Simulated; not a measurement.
# Ni2MnSn, LDA +U with spin-orbit coupling: a self-consistent calculation at fixed positions

Program: an electronic-structure code (development build), plane waves with its own PAW datasets. The cell is strained, with displaced atoms. It was generated, and needn't be a real material.

## Input

Lengths are in Å, energies in eV and positions fractional. Keys for the starting density, mixing and convergence are left out.

```yaml
crystal:
  lattice:
    - [0.0374, 3.054303, 3.131164]
    - [3.16069, 0.045813, 3.122751]
    - [3.155674, 3.040874, 0.050829]
  atoms:
    - { symbol: Ni, position: [0.234475, 0.218941, 0.32477], spin: 2, spin_axis: [0.72003, 0.69384, 0.0116] }
    - { symbol: Ni, position: [0.792647, 0.769026, 0.702549], spin: -2, spin_axis: [0.72003, 0.69384, 0.0116] }
    - { symbol: Mn, position: [0.087404, 0.042167, 0.004519], spin: 4.5, spin_axis: [0.72003, 0.69384, 0.0116] }
    - { symbol: Sn, position: [0.456456, 0.529821, 0.502369] }
kpoints:
  mp_grid: { grid: [5, 5, 5], shift: [0.0, 0.5, 0.0] }
magnetization:
  noncollinear: true
  spin_orbit: true
scf:
  occupations: { method: fermi_dirac, width: 0.113 }
hamiltonian:
  pseudopotentials: { kind: paw_fr }
  xc: lda
  hubbard:
    projectors: all-electron-ortho-atomic
    sites: [{ species: Mn, l: d, u_eff: 2.27 }]
basis:
  ecutwfc: 420
```

## Result

- Free energy: -21268.4412 eV per cell, -5317.1103 eV per atom (its zero depends on the PAW datasets)
- Energy extrapolated to zero smearing: -21268.3936 eV per cell
- Valence electrons: 65
- k-points at the start of the run: 125
- Spin: spinor wavefunctions
- Total spin moment of the cell: about (-1.3, 2.5, -3.3) μB

Electrons near each atom are the smooth valence density's integral over a sphere (radii in Å: Ni 1.38, Mn 1.40, Sn 1.40). The spheres may overlap, only waves up to 11 Å⁻¹ are summed, and the values aren't ionic charges. The spin moments are the program's own, under a smooth weight round each atom that overlaps its neighbours', so an atom can show some of a neighbour's spin and they needn't add up to the total.

| Atom | Electrons | Spin moment (x, y, z), μB |
|---|---|---|
| Ni 1 | 17.78 | -0.07, 0.14, -0.19 |
| Ni 2 | 17.79 | -0.07, 0.13, -0.17 |
| Mn 3 | 14.46 | -1.05, 2.08, -2.76 |
| Sn 4 | 12.58 | 0.00, -0.01, 0.01 |

Eigenvalues of the Hubbard occupation matrices (spin and orbital together):

- Mn 3 3d: 0.10 0.11 0.17 0.19 0.21 0.96 0.96 0.96 0.97 0.98

Long-wave Fourier components of the smooth valence density, as its integral over the cell times exp(-iG·r), in electrons:

| h k l | d, Å | Re | Im |
|---|---|---|---|
| 1 1 1 | 3.617 | -0.52 | -9.41 |
| 1 0 0 | 3.560 | 6.06 | -8.93 |
| 0 1 0 | 3.545 | 6.44 | -1.07 |
| 0 0 1 | 3.538 | -8.93 | 0.77 |
| 0 1 1 | 3.139 | -8.64 | -3.52 |
| 1 1 0 | 3.101 | -10.5 | -5.77 |
| 1 0 1 | 3.024 | -9.81 | 0.99 |
| 1 2 1 | 2.221 | 32.1 | -10.2 |
| 1 0 -1 | 2.191 | 31.6 | -2.39 |
| 1 1 2 | 2.189 | 31.0 | -10.3 |
| 2 1 1 | 2.186 | 28.6 | -10.9 |
| 1 -1 0 | 2.167 | 35.1 | -2.48 |
| 0 1 -1 | 2.144 | 32.2 | -0.50 |
| 1 2 2 | 1.900 | -7.10 | -4.84 |

This state isn't known to be the ground state.
